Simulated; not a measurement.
# Si2CaRb2, r2SCAN: a self-consistent calculation at fixed positions

Program: an electronic-structure code (development build), plane waves with its own PAW datasets. The cell is a known structure type with other elements put in, then strained and with its atoms displaced. It was generated, and needn't be a real material.

## Input

Lengths are in Å, energies in eV and positions fractional. Keys for the starting density, mixing and convergence are left out.

```yaml
crystal:
  lattice:
    - [0.007108, 5.061803, 0.003634]
    - [5.070785, 0.007108, 0.012689]
    - [2.522596, 2.529773, -6.529088]
  atoms:
    - { symbol: Si, position: [0.397774, 0.375022, 0.233789] }
    - { symbol: Si, position: [0.613738, 0.609976, 0.769714] }
    - { symbol: Ca, position: [0.99075, 0.981524, 0.990421] }
    - { symbol: Rb, position: [0.780381, 0.251918, 0.501955] }
    - { symbol: Rb, position: [0.229806, 0.753302, 0.511669] }
kpoints:
  mp_grid: { grid: [4, 4, 3], shift: [0.5, 0.0, 0.0] }
magnetization:
  spin_polarized: false
scf:
  occupations: { method: fermi_dirac }
  lower_state_search: "off"
hamiltonian:
  pseudopotentials: { kind: paw }
  xc: r2scan
basis:
  ecutwfc: 500
```

## Result

- Free energy: -9651.8912 eV per cell, -1930.3782 eV per atom (its zero depends on the PAW datasets)
- Energy extrapolated to zero smearing: -9651.8331 eV per cell
- Valence electrons: 36
- k-points at the start of the run: 24
- Spin: not polarised

Electrons near each atom are the smooth valence density's integral over a sphere (radii in Å: Si 1.40, Ca 1.40, Rb 1.40). The spheres may overlap, only waves up to 11 Å⁻¹ are summed, and the values aren't ionic charges.

| Atom | Electrons |
|---|---|
| Si 1 | 2.92 |
| Si 2 | 2.95 |
| Ca 3 | 8.20 |
| Rb 4 | 7.58 |
| Rb 5 | 7.58 |

Long-wave Fourier components of the smooth valence density, as its integral over the cell times exp(-iG·r), in electrons:

| h k l | d, Å | Re | Im |
|---|---|---|---|
| 0 0 1 | 6.537 | -5.53 | 1.13 |
| 0 1 0 | 4.736 | 3.57 | 0.68 |
| 1 0 0 | 4.723 | 5.32 | 0.53 |
| 0 1 1 | 4.720 | 2.95 | 1.17 |
| 1 0 1 | 4.718 | 2.06 | 1.16 |
| 1 1 1 | 3.587 | -0.85 | 2.36 |
| 1 -1 0 | 3.577 | -0.69 | -0.45 |
| 0 1 -1 | 3.313 | 7.97 | 0.46 |
| 1 0 -1 | 3.305 | 5.85 | -0.06 |
| 1 0 2 | 3.300 | 8.63 | 0.83 |
| 0 1 2 | 3.297 | 8.08 | 1.37 |
| 0 0 2 | 3.269 | 12.5 | 0.00 |
| 1 1 0 | 3.151 | 14.6 | 0.57 |
| 1 -1 1 | 3.142 | 14.5 | -0.49 |

This state isn't known to be the ground state.
